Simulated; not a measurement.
# In4Cl4S4, r2SCAN with spin-orbit coupling: a self-consistent calculation at fixed positions

Program: an electronic-structure code (development build), plane waves with its own PAW datasets. The cell is a known structure type with other elements put in, then strained and with its atoms displaced. It was generated, and needn't be a real material.

## Input

Lengths are in Å, energies in eV and positions fractional. Keys for the starting density, mixing and convergence are left out.

```yaml
crystal:
  lattice:
    - [7.417896, -0.000197, -0.00107]
    - [-0.000252, 9.509616, 0.000333]
    - [-0.000556, 0.000135, 3.854705]
  atoms:
    - { symbol: In, position: [0.134516, 0.159976, 0.260655] }
    - { symbol: In, position: [0.872089, 0.863816, 0.790773] }
    - { symbol: In, position: [0.648888, 0.352201, 0.29862] }
    - { symbol: In, position: [0.367438, 0.661268, 0.748025] }
    - { symbol: Cl, position: [0.506153, 0.790466, 0.297592] }
    - { symbol: Cl, position: [0.493526, 0.216646, 0.780928] }
    - { symbol: Cl, position: [0.025382, 0.736575, 0.282905] }
    - { symbol: Cl, position: [0.981772, 0.290683, 0.702793] }
    - { symbol: S, position: [0.780595, 0.040948, 0.202878] }
    - { symbol: S, position: [0.214684, 0.959198, 0.764532] }
    - { symbol: S, position: [0.259942, 0.464121, 0.292536] }
    - { symbol: S, position: [0.750181, 0.53385, 0.732666] }
kpoints:
  mp_grid: { grid: [3, 2, 5], shift: [0.0, 0.5, 0.0] }
magnetization:
  noncollinear: true
  spin_orbit: true
scf:
  occupations: { method: fermi_dirac, width: 0.0658 }
hamiltonian:
  pseudopotentials: { kind: paw_fr }
  xc: r2scan
basis:
  ecutwfc: 500
```

## Result

- Free energy: -30369.8589 eV per cell, -2530.8216 eV per atom (its zero depends on the PAW datasets)
- Energy extrapolated to zero smearing: -30369.8570 eV per cell
- Valence electrons: 104
- k-points at the start of the run: 15
- Spin: spinor wavefunctions, with every site's spin moment under 0.01 μB

Electrons near each atom are the smooth valence density's integral over a sphere (radii in Å: In 1.40, Cl 1.28, S 1.32). The spheres may overlap, only waves up to 11 Å⁻¹ are summed, and the values aren't ionic charges.

| Atom | Electrons |
|---|---|
| In 1 | 11.22 |
| In 2 | 11.32 |
| In 3 | 11.20 |
| In 4 | 11.23 |
| Cl 5 | 6.28 |
| Cl 6 | 6.24 |
| Cl 7 | 6.27 |
| Cl 8 | 6.28 |
| S 9 | 5.29 |
| S 10 | 5.22 |
| S 11 | 5.15 |
| S 12 | 5.20 |

Long-wave Fourier components of the smooth valence density, as its integral over the cell times exp(-iG·r), in electrons:

| h k l | d, Å | Re | Im |
|---|---|---|---|
| 0 1 0 | 9.510 | 1.46 | -0.46 |
| 1 0 0 | 7.418 | 2.80 | 0.17 |
| 1 -1 0 | 5.849 | 11.6 | 0.81 |
| 1 1 0 | 5.849 | 16.6 | -1.36 |
| 0 2 0 | 4.755 | -16.2 | 3.64 |
| 1 -2 0 | 4.003 | 21.0 | 1.06 |
| 1 2 0 | 4.003 | -17.6 | 5.43 |
| 0 0 1 | 3.855 | -3.89 | 0.39 |
| 2 0 0 | 3.709 | -0.61 | 0.30 |
| 0 1 1 | 3.572 | -8.25 | 2.65 |
| 0 1 -1 | 3.572 | 19.2 | 1.92 |
| 2 -1 0 | 3.455 | 25.4 | -1.23 |
| 2 1 0 | 3.455 | -20.9 | 2.67 |
| 1 0 -1 | 3.421 | 1.72 | 1.74 |

This state isn't known to be the ground state.
